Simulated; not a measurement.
# Ir6Zn2Si4, PBE: a self-consistent calculation at fixed positions

Program: an electronic-structure code (development build), plane waves with its own PAW datasets. The cell is a known structure type with other elements put in, at an estimated volume. It was generated, and needn't be a real material.

## Input

Lengths are in Å, energies in eV and positions fractional. Keys for the starting density, mixing and convergence are left out.

```yaml
crystal:
  lattice:
    - [0.0, 3.290353, 0.0]
    - [5.409838, -1.645176, 0.0]
    - [1.847232, 0.0, -9.418923]
  atoms:
    - { symbol: Ir, position: [0.21879, 0.43758, 0.74873] }
    - { symbol: Ir, position: [0.78121, 0.56242, 0.25127] }
    - { symbol: Ir, position: [0.4968, 0.9936, 0.71032] }
    - { symbol: Ir, position: [0.5032, 0.0064, 0.28968] }
    - { symbol: Ir, position: [0.63894, 0.27788, 0.99695] }
    - { symbol: Ir, position: [0.36106, 0.72212, 0.00305] }
    - { symbol: Zn, position: [0.13845, 0.2769, 0.47466] }
    - { symbol: Zn, position: [0.86155, 0.7231, 0.52534] }
    - { symbol: Si, position: [0.155, 0.31, 0.1849] }
    - { symbol: Si, position: [0.845, 0.69, 0.8151] }
    - { symbol: Si, position: [0.0145, 0.029, 0.8881] }
    - { symbol: Si, position: [0.9855, 0.971, 0.1119] }
kpoints:
  mp_grid: { grid: [6, 4, 2], shift: [0.0, 0.0, 0.5] }
magnetization:
  spin_polarized: false
scf:
  occupations: { method: fermi_dirac, width: 0.0182 }
  lower_state_search: "off"
hamiltonian:
  pseudopotentials: { kind: paw }
  xc: pbe
basis:
  ecutwfc: 420
```

## Result

- Free energy: -80792.0790 eV per cell, -6732.6732 eV per atom (its zero depends on the PAW datasets)
- Energy extrapolated to zero smearing: -80792.0746 eV per cell
- Valence electrons: 142
- k-points at the start of the run: 24
- Spin: not polarised

Electrons near each atom are the smooth valence density's integral over a sphere (radii in Å: Ir 1.40, Zn 1.40, Si 1.40). The spheres may overlap, only waves up to 11 Å⁻¹ are summed, and the values aren't ionic charges.

| Atom | Electrons |
|---|---|
| Ir 1 | 16.24 |
| Ir 2 | 16.24 |
| Ir 3 | 16.19 |
| Ir 4 | 16.19 |
| Ir 5 | 16.46 |
| Ir 6 | 16.46 |
| Zn 7 | 11.06 |
| Zn 8 | 11.06 |
| Si 9 | 4.85 |
| Si 10 | 4.85 |
| Si 11 | 5.02 |
| Si 12 | 5.02 |

Long-wave Fourier components of the smooth valence density, as its integral over the cell times exp(-iG·r), in electrons:

| h k l | d, Å | Re | Im |
|---|---|---|---|
| 0 0 1 | 9.419 | 9.35 | 0.00 |
| 0 1 0 | 5.309 | -3.10 | 0.00 |
| 0 1 1 | 5.060 | -1.86 | 0.00 |
| 0 0 2 | 4.710 | -7.11 | 0.00 |
| 0 1 -1 | 4.285 | -7.85 | 0.00 |
| 0 1 2 | 3.917 | 0.68 | 0.00 |
| 0 1 -2 | 3.228 | -9.51 | 0.00 |
| 1 -1 0 | 3.143 | -15.2 | 0.00 |
| 1 0 0 | 3.143 | -15.2 | 0.00 |
| 0 0 3 | 3.140 | 16.3 | 0.00 |
| 1 -1 -1 | 3.034 | -0.24 | 0.00 |
| 1 0 1 | 3.034 | -0.24 | 0.00 |
| 0 1 3 | 2.964 | -0.74 | 0.00 |
| 1 0 -1 | 2.932 | -32.0 | 0.00 |

This state isn't known to be the ground state.
